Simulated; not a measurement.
# Ta2In2O8, a composed functional: a self-consistent calculation at fixed positions

Program: an electronic-structure code (development build), plane waves with its own PAW datasets. The cell is a known structure type with other elements put in, then strained and with its atoms displaced. It was generated, and needn't be a real material.

## Input

Lengths are in Å, energies in eV and positions fractional. Keys for the starting density, mixing and convergence are left out.

```yaml
crystal:
  lattice:
    - [-0.018694, 3.903395, -0.114415]
    - [6.435596, -1.981737, -0.049151]
    - [2.188853, 0.176388, -6.526542]
  atoms:
    - { symbol: Ta, position: [0.117376, 0.220695, 0.757514] }
    - { symbol: Ta, position: [0.886961, 0.79947, 0.21498] }
    - { symbol: In, position: [0.221963, 0.407387, 0.179348] }
    - { symbol: In, position: [0.838984, 0.611402, 0.823528] }
    - { symbol: O, position: [0.116412, 0.279573, 0.466595] }
    - { symbol: O, position: [0.821956, 0.716378, 0.536921] }
    - { symbol: O, position: [0.254236, 0.511797, 0.860029] }
    - { symbol: O, position: [0.736999, 0.487371, 0.120725] }
    - { symbol: O, position: [0.070365, 0.114281, 0.133585] }
    - { symbol: O, position: [0.957292, 0.881334, 0.883] }
    - { symbol: O, position: [0.636136, 0.281937, 0.816412] }
    - { symbol: O, position: [0.358724, 0.717655, 0.206455] }
kpoints:
  mp_grid: { grid: [5, 3, 3], shift: [0.5, 0.0, 0.5] }
magnetization:
  spin_polarized: false
scf:
  occupations: { method: cold, width: 0.0592 }
  lower_state_search: "off"
hamiltonian:
  pseudopotentials: { kind: paw }
  xc: { exchange: { slater: 0.49, b88: 0.51 }, correlation: pbe }
basis:
  ecutwfc: 420
```

## Result

- Free energy: -35065.1105 eV per cell, -2922.0925 eV per atom (its zero depends on the PAW datasets)
- Energy extrapolated to zero smearing: -35065.1105 eV per cell
- Valence electrons: 100
- k-points at the start of the run: 23
- Spin: not polarised

Electrons near each atom are the smooth valence density's integral over a sphere (radii in Å: Ta 1.40, In 1.40, O 0.95). The spheres may overlap, only waves up to 11 Å⁻¹ are summed, and the values aren't ionic charges.

| Atom | Electrons |
|---|---|
| Ta 1 | 11.33 |
| Ta 2 | 11.46 |
| In 3 | 12.58 |
| In 4 | 12.75 |
| O 5 | 5.75 |
| O 6 | 5.66 |
| O 7 | 5.82 |
| O 8 | 5.88 |
| O 9 | 5.74 |
| O 10 | 5.77 |
| O 11 | 5.72 |
| O 12 | 5.78 |

Long-wave Fourier components of the smooth valence density, as the integral over the cell of the density times exp(-iG·r), in electrons:

| h k l | d, Å | Re | Im |
|---|---|---|---|
| 0 0 1 | 6.481 | 21.1 | 0.04 |
| 0 1 0 | 6.057 | -19.8 | 0.84 |
| 0 1 1 | 5.421 | 2.61 | 0.40 |
| 0 1 -1 | 3.832 | -13.5 | 2.43 |
| 1 -1 0 | 3.741 | 27.1 | 0.16 |
| 1 0 0 | 3.681 | 26.1 | -1.05 |
| 1 0 1 | 3.441 | -5.77 | 2.25 |
| 0 1 2 | 3.363 | 3.90 | -0.46 |
| 1 -1 -1 | 3.309 | -8.57 | -1.55 |
| 0 0 2 | 3.241 | -22.0 | -1.35 |
| 0 2 1 | 3.182 | 24.6 | -0.99 |
| 1 -1 1 | 3.176 | 11.2 | -5.97 |
| 0 2 0 | 3.029 | -13.6 | 0.76 |
| 1 0 -1 | 3.005 | 9.74 | -2.44 |

This state isn't known to be the ground state.
